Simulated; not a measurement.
# CuAu2, PBE0: a self-consistent calculation at fixed positions

Program: an electronic-structure code (development build), plane waves with its own PAW datasets. The cell is a crystal's, with a point defect. It was generated, and needn't be a real material.

## Input

Lengths are in Å, energies in eV and positions fractional. Keys for the starting density, mixing and convergence are left out.

```yaml
crystal:
  lattice:
    - [3.917711, 0.024233, -0.037563]
    - [0.024233, 3.820816, 0.000822]
    - [-0.034823, 0.000762, 3.56668]
  atoms:
    - { symbol: Cu, position: [0.986641, 0.502088, 0.5023] }
    - { symbol: Au, position: [0.502828, 0.497536, 0.996441] }
    - { symbol: Au, position: [0.992943, 0.992878, 0.00659] }
kpoints:
  mp_grid: { grid: [3, 3, 3], shift: [0, 0, 0] }
magnetization:
  spin_polarized: false
scf:
  occupations: { method: fermi_dirac }
hamiltonian:
  pseudopotentials: { kind: paw }
  xc: pbe0
basis:
  ecutwfc: 420
```

## Result

The hybrid ran on the mesh above. Its free energy and density were then corrected to a 5×5×5 mesh, by adding the change that a PBE run showed between the two meshes.

- Free energy: -32922.7208 eV per cell, -10974.2403 eV per atom (its zero depends on the PAW datasets)
- Valence electrons: 57
- k-points at the start of the run: 14
- Spin: not polarised

Electrons near each atom are the smooth valence density's integral over a sphere (radii in Å: Cu 1.40, Au 1.40). The spheres may overlap, only waves up to 11 Å⁻¹ are summed, and the values aren't ionic charges.

| Atom | Electrons |
|---|---|
| Cu 1 | 18.70 |
| Au 2 | 17.92 |
| Au 3 | 17.99 |

Long-wave Fourier components of the smooth valence density, as its integral over the cell times exp(-iG·r), in electrons:

| h k l | d, Å | Re | Im |
|---|---|---|---|
| 1 0 0 | 3.917 | 16.0 | 2.23 |
| 0 1 0 | 3.821 | -16.0 | 0.62 |
| 0 0 1 | 3.566 | 11.1 | -0.03 |
| 1 1 0 | 2.752 | 7.51 | -0.06 |
| 1 -1 0 | 2.718 | 7.39 | -1.72 |
| 1 0 -1 | 2.663 | -13.7 | -0.04 |
| 1 0 1 | 2.612 | -13.6 | -0.96 |
| 0 1 1 | 2.608 | 13.6 | -0.73 |
| 0 1 -1 | 2.606 | 13.6 | 0.97 |
| 1 1 -1 | 2.193 | 28.5 | 1.91 |
| 1 -1 -1 | 2.176 | 28.3 | 1.24 |
| 1 1 1 | 2.165 | 28.2 | 1.23 |
| 1 -1 1 | 2.147 | 27.9 | 0.58 |
| 2 0 0 | 1.958 | 24.8 | 2.25 |

This state isn't known to be the ground state.
